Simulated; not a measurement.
# Ni2AlNb, PBE: a self-consistent calculation at fixed positions

Program: an electronic-structure code (development build), plane waves with its own PAW datasets. The cell is disordered. It was generated, and needn't be a real material.

## Input

Lengths are in Å, energies in eV and positions fractional. Keys for the starting density, mixing and convergence are left out.

```yaml
crystal:
  lattice:
    - [3.623257, -0.406608, 0.607212]
    - [-0.590881, 3.621374, -1.061863]
    - [-1.21381, -0.142457, 4.186746]
  atoms:
    - { symbol: Ni, position: [0.778333, 0.357067, 0.403686] }
    - { symbol: Ni, position: [0.536829, 0.781865, 0.683179] }
    - { symbol: Al, position: [0.15913, 0.006768, 0.417874] }
    - { symbol: Nb, position: [0.227259, 0.364115, 0.007263] }
kpoints:
  mp_grid: { grid: [5, 5, 4], shift: [0.0, 0.0, 0.5] }
magnetization:
  spin_polarized: false
scf:
  occupations: { method: fermi_dirac }
  lower_state_search: "off"
hamiltonian:
  pseudopotentials: { kind: paw }
  xc: pbe
basis:
  ecutwfc: 420
```

## Result

- Free energy: -16768.4358 eV per cell, -4192.1089 eV per atom (its zero depends on the PAW datasets)
- Energy extrapolated to zero smearing: -16768.3746 eV per cell
- Valence electrons: 52
- k-points at the start of the run: 50
- Spin: not polarised

Electrons near each atom are the smooth valence density's integral over a sphere (radii in Å: Ni 1.38, Al 1.40, Nb 1.40). The spheres may overlap, only waves up to 11 Å⁻¹ are summed, and the values aren't ionic charges.

| Atom | Electrons |
|---|---|
| Ni 1 | 18.18 |
| Ni 2 | 17.94 |
| Al 3 | 2.98 |
| Nb 4 | 11.44 |

Long-wave Fourier components of the smooth valence density, as the integral over the cell of the density times exp(-iG·r), in electrons:

| h k l | d, Å | Re | Im |
|---|---|---|---|
| 0 0 1 | 4.129 | -11.1 | 4.22 |
| 0 1 0 | 3.469 | -10.4 | -3.13 |
| 1 0 0 | 3.450 | -9.93 | 9.10 |
| 0 1 -1 | 3.174 | 19.8 | -9.38 |
| 1 -1 0 | 3.019 | -6.85 | 11.9 |
| 1 0 -1 | 2.962 | -0.14 | -4.81 |
| 1 -1 1 | 2.543 | -2.27 | 10.4 |
| 1 0 1 | 2.416 | 7.67 | -27.7 |
| 1 -1 -1 | 2.343 | 25.3 | -2.59 |
| 0 1 1 | 2.330 | -14.1 | 5.67 |
| 1 1 -1 | 2.172 | -12.3 | 21.6 |
| 1 1 0 | 2.111 | -0.87 | -15.8 |
| 0 1 -2 | 2.073 | -21.8 | -5.12 |
| 0 0 2 | 2.064 | 0.37 | 1.58 |

This state isn't known to be the ground state. Spin polarisation was switched off, and a magnetic state may lie much lower.
